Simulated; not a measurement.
# Re2, LDA: a self-consistent calculation at fixed positions

Program: an electronic-structure code (development build), plane waves with its own PAW datasets. The cell is a known structure type with other elements put in, at an estimated volume. It was generated, and needn't be a real material.

## Input

Lengths are in Å, energies in eV and positions fractional. Keys for the starting density, mixing and convergence are left out.

```yaml
crystal:
  lattice:
    - [0.0, 0.0, 2.58686137]
    - [2.37092893, -2.37092893, 1.29343068]
    - [2.37092893, 2.37092893, -1.29343068]
  atoms:
    - { symbol: Re, position: [0.0, 0.0, 0.0], spin: 2, spin_axis: [1.0, 0.0, 0.0] }
    - { symbol: Re, position: [0.75, 0.5, 0.5], spin: 2, spin_axis: [1.0, 0.0, 0.0] }
kpoints:
  mp_grid: { grid: [8, 5, 5], shift: [0.5, 0.0, 0.0] }
magnetization:
  noncollinear: true
  spin_orbit: false
  spin_spiral: { q: [-0.049, 0.307, -0.039] }
scf:
  occupations: { method: fermi_dirac }
hamiltonian:
  pseudopotentials: { kind: paw }
  xc: lda
basis:
  ecutwfc: 420
```

## Result

- Free energy: -21212.8828 eV per cell, -10606.4414 eV per atom (its zero depends on the PAW datasets)
- Energy extrapolated to zero smearing: -21212.8501 eV per cell
- Valence electrons: 30
- k-points at the start of the run: 100
- Spin: spinor wavefunctions, with every site's spin moment under 0.01 μB

Electrons near each atom are the smooth valence density's integral over a sphere (radii in Å: Re 1.40). The spheres may overlap, only waves up to 11 Å⁻¹ are summed, and the values aren't ionic charges.

| Atom | Electrons |
|---|---|
| Re 1 | 14.34 |
| Re 2 | 14.34 |

Long-wave Fourier components of the smooth valence density, as its integral over the cell times exp(-iG·r), in electrons:

| h k l | d, Å | Re | Im |
|---|---|---|---|
| 0 1 1 | 2.371 | 12.2 | 0.00 |
| 0 1 -1 | 2.371 | 12.2 | 0.00 |
| 1 0 0 | 2.271 | 5.72 | 5.72 |
| 1 0 -1 | 2.271 | 5.72 | -5.72 |
| 1 1 0 | 2.271 | 5.72 | -5.72 |
| 1 1 -1 | 2.271 | 5.72 | 5.72 |
| 0 2 0 | 1.677 | 6.12 | 0.00 |
| 0 0 2 | 1.677 | 6.12 | 0.00 |
| 1 2 0 | 1.640 | 2.87 | 2.87 |
| 1 -1 -1 | 1.640 | 2.87 | 2.87 |
| 1 0 1 | 1.640 | 2.87 | -2.87 |
| 1 0 -2 | 1.640 | 2.87 | 2.87 |
| 1 1 1 | 1.640 | 2.87 | 2.87 |
| 1 2 -1 | 1.640 | 2.87 | -2.87 |

This state isn't known to be the ground state.
